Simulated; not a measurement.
# Ni4TlLu, RPBE: a self-consistent calculation at fixed positions

Program: an electronic-structure code (development build), plane waves with its own PAW datasets. The cell is a crystal's, with a point defect. It was generated, and needn't be a real material.

## Input

Lengths are in Å, energies in eV and positions fractional. Keys for the starting density, mixing and convergence are left out.

```yaml
crystal:
  lattice:
    - [-0.140374, 3.553292, 3.653221]
    - [3.625105, 0.031215, 3.481633]
    - [3.57527, 3.331869, 0.08105]
  atoms:
    - { symbol: Ni, position: [0.403882, 0.375552, 0.320224], spin: 2, spin_axis: [-0.37705, -0.84222, 0.38537] }
    - { symbol: Ni, position: [0.822568, 0.377562, 0.439753], spin: 2, spin_axis: [0.80912, 0.58688, 0.02986] }
    - { symbol: Ni, position: [0.348157, 0.378348, 0.89554], spin: 2, spin_axis: [-0.05793, -0.99684, 0.05427] }
    - { symbol: Ni, position: [0.391312, 0.884156, 0.369261], spin: 2, spin_axis: [-0.67366, -0.61379, -0.41163] }
    - { symbol: Tl, position: [0.984895, 0.99556, 0.03562] }
    - { symbol: Lu, position: [0.721145, 0.71872, 0.746361] }
kpoints:
  mp_grid: { grid: [4, 5, 5], shift: [0.5, 0.5, 0.0] }
magnetization:
  noncollinear: true
  spin_orbit: false
scf:
  occupations: { method: fermi_dirac }
hamiltonian:
  pseudopotentials: { kind: paw }
  xc: rpbe
basis:
  ecutwfc: 420
```

## Result

- Free energy: -49583.0190 eV per cell, -8263.8365 eV per atom (its zero depends on the PAW datasets)
- Energy extrapolated to zero smearing: -49582.9400 eV per cell
- Valence electrons: 110
- k-points at the start of the run: 100
- Spin: spinor wavefunctions, with every site's spin moment under 0.01 μB

Electrons near each atom are the smooth valence density's integral over a sphere (radii in Å: Ni 1.38, Tl 1.40, Lu 1.40). The spheres may overlap, only waves up to 11 Å⁻¹ are summed, and the values aren't ionic charges.

| Atom | Electrons |
|---|---|
| Ni 1 | 17.88 |
| Ni 2 | 17.75 |
| Ni 3 | 17.87 |
| Ni 4 | 17.82 |
| Tl 5 | 11.44 |
| Lu 6 | 23.15 |

Long-wave Fourier components of the smooth valence density, as its integral over the cell times exp(-iG·r), in electrons:

| h k l | d, Å | Re | Im |
|---|---|---|---|
| 1 0 0 | 4.292 | -21.5 | 3.53 |
| 1 1 1 | 4.077 | -1.06 | 6.34 |
| 0 1 0 | 4.018 | -16.4 | -2.09 |
| 0 0 1 | 3.940 | -10.8 | -3.48 |
| 0 1 1 | 3.666 | -11.8 | -7.79 |
| 1 1 0 | 3.519 | -6.66 | -5.46 |
| 1 0 1 | 3.417 | -12.2 | -4.93 |
| 1 0 -1 | 2.567 | 22.7 | -15.9 |
| 1 -1 0 | 2.567 | 21.6 | -3.41 |
| 2 1 1 | 2.544 | 18.3 | 5.32 |
| 1 2 1 | 2.511 | 18.4 | 7.10 |
| 1 1 2 | 2.437 | 18.6 | -6.97 |
| 0 1 -1 | 2.368 | 17.8 | 4.07 |
| 1 -1 -1 | 2.252 | 30.1 | -15.9 |

This state isn't known to be the ground state.
